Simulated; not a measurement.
# Na4I2Te2, PBE: a self-consistent calculation at fixed positions

Program: an electronic-structure code (development build), plane waves with its own PAW datasets. The cell is a known structure type with other elements put in, then strained and with its atoms displaced. It was generated, and needn't be a real material.

## Input

Lengths are in Å, energies in eV and positions fractional. Keys for the starting density, mixing and convergence are left out.

```yaml
crystal:
  lattice:
    - [7.409761, 0.045834, 0.065123]
    - [0.028109, 4.535073, -0.015484]
    - [0.067376, -0.026106, 7.842904]
  atoms:
    - { symbol: Na, position: [0.510538, 0.980558, 0.729913] }
    - { symbol: Na, position: [0.956631, 0.547854, 0.781327] }
    - { symbol: Na, position: [0.512667, 0.025839, 0.278001] }
    - { symbol: Na, position: [0.006875, 0.512466, 0.248224] }
    - { symbol: I, position: [0.157381, 0.956524, 0.499584] }
    - { symbol: I, position: [0.365624, 0.497935, 0.988467] }
    - { symbol: Te, position: [0.698402, 0.514009, 0.471765] }
    - { symbol: Te, position: [0.849008, 0.036181, 0.997983] }
kpoints:
  mp_grid: { grid: [3, 4, 3], shift: [0.0, 0.5, 0.0] }
magnetization:
  spin_polarized: false
scf:
  occupations: { method: fermi_dirac }
  lower_state_search: "off"
hamiltonian:
  pseudopotentials: { kind: paw }
  xc: pbe
basis:
  ecutwfc: 420
```

## Result

- Free energy: -34937.2142 eV per cell, -4367.1518 eV per atom (its zero depends on the PAW datasets)
- Energy extrapolated to zero smearing: -34937.0718 eV per cell
- Valence electrons: 102
- k-points at the start of the run: 18
- Spin: not polarised

Electrons near each atom are the smooth valence density's integral over a sphere (radii in Å: Na 1.40, I 1.40, Te 1.40). The spheres may overlap, only waves up to 11 Å⁻¹ are summed, and the values aren't ionic charges.

| Atom | Electrons |
|---|---|
| Na 1 | 8.21 |
| Na 2 | 8.29 |
| Na 3 | 8.24 |
| Na 4 | 8.28 |
| I 5 | 15.11 |
| I 6 | 15.10 |
| Te 7 | 14.07 |
| Te 8 | 14.06 |

Long-wave Fourier components of the smooth valence density, as its integral over the cell times exp(-iG·r), in electrons:

| h k l | d, Å | Re | Im |
|---|---|---|---|
| 0 0 1 | 7.842 | -0.60 | -1.42 |
| 1 0 0 | 7.409 | 1.80 | 4.19 |
| 1 0 1 | 5.433 | -0.86 | -0.44 |
| 1 0 -1 | 5.339 | -1.90 | 0.27 |
| 0 1 0 | 4.535 | -0.59 | 4.27 |
| 0 1 -1 | 3.937 | -1.98 | -8.34 |
| 0 0 2 | 3.921 | 18.9 | 9.48 |
| 0 1 1 | 3.914 | -8.68 | -4.76 |
| 1 1 0 | 3.889 | -0.23 | 0.04 |
| 1 -1 0 | 3.846 | -6.81 | -5.97 |
| 2 0 0 | 3.704 | 8.88 | 5.74 |
| 1 0 2 | 3.491 | -1.37 | -2.76 |
| 1 1 1 | 3.489 | 5.09 | 33.0 |
| 1 1 -1 | 3.480 | 4.80 | 32.9 |

This state isn't known to be the ground state.
